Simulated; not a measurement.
# LiOs3, r2SCAN: a self-consistent calculation at fixed positions

Program: an electronic-structure code (development build), plane waves with its own PAW datasets. The cell is a known structure type with other elements put in, then strained and with its atoms displaced. It was generated, and needn't be a real material.

## Input

Lengths are in Å, energies in eV and positions fractional. Keys for the starting density, mixing and convergence are left out.

```yaml
crystal:
  lattice:
    - [-0.149614, 0.033002, 4.71823]
    - [2.676495, -0.016552, -0.085617]
    - [1.38613, 4.3698, -2.371204]
  atoms:
    - { symbol: Li, position: [0.969661, 0.010614, 0.989645] }
    - { symbol: Os, position: [0.490834, 0.524511, 0.990504] }
    - { symbol: Os, position: [0.061264, 0.271376, 0.511047] }
    - { symbol: Os, position: [0.554556, 0.758583, 0.484717] }
kpoints:
  mp_grid: { grid: [4, 7, 4], shift: [0.0, 0.5, 0.0] }
magnetization:
  spin_polarized: false
scf:
  occupations: { method: fermi_dirac }
  lower_state_search: "off"
hamiltonian:
  pseudopotentials: { kind: paw }
  xc: r2scan
basis:
  ecutwfc: 500
```

## Result

- Free energy: -34396.6931 eV per cell, -8599.1733 eV per atom (its zero depends on the PAW datasets)
- Energy extrapolated to zero smearing: -34396.6285 eV per cell
- Valence electrons: 51
- k-points at the start of the run: 58
- Spin: not polarised

Electrons near each atom are the smooth valence density's integral over a sphere (radii in Å: Li 1.40, Os 1.40). The spheres may overlap, only waves up to 11 Å⁻¹ are summed, and the values aren't ionic charges.

| Atom | Electrons |
|---|---|
| Li 1 | 3.41 |
| Os 2 | 15.04 |
| Os 3 | 15.07 |
| Os 4 | 15.06 |

Long-wave Fourier components of the smooth valence density, as its integral over the cell times exp(-iG·r), in electrons:

| h k l | d, Å | Re | Im |
|---|---|---|---|
| 0 0 1 | 4.394 | -9.68 | 0.56 |
| 1 0 0 | 4.175 | -9.66 | -0.69 |
| 1 0 -1 | 4.129 | -9.95 | -1.02 |
| 0 1 0 | 2.565 | -6.31 | 1.10 |
| 0 1 1 | 2.549 | -3.84 | 0.55 |
| 1 0 1 | 2.503 | -5.12 | 1.06 |
| 1 0 -2 | 2.473 | -4.72 | 2.55 |
| 1 -1 -1 | 2.390 | 4.62 | -11.7 |
| 2 0 -1 | 2.355 | -1.69 | 9.95 |
| 1 1 0 | 2.264 | 2.29 | -11.6 |
| 0 0 2 | 2.197 | 19.2 | 1.23 |
| 1 -1 0 | 2.115 | 10.0 | 12.4 |
| 2 0 0 | 2.088 | 15.0 | -6.07 |
| 1 -1 -2 | 2.085 | 10.1 | 10.9 |

This state isn't known to be the ground state.
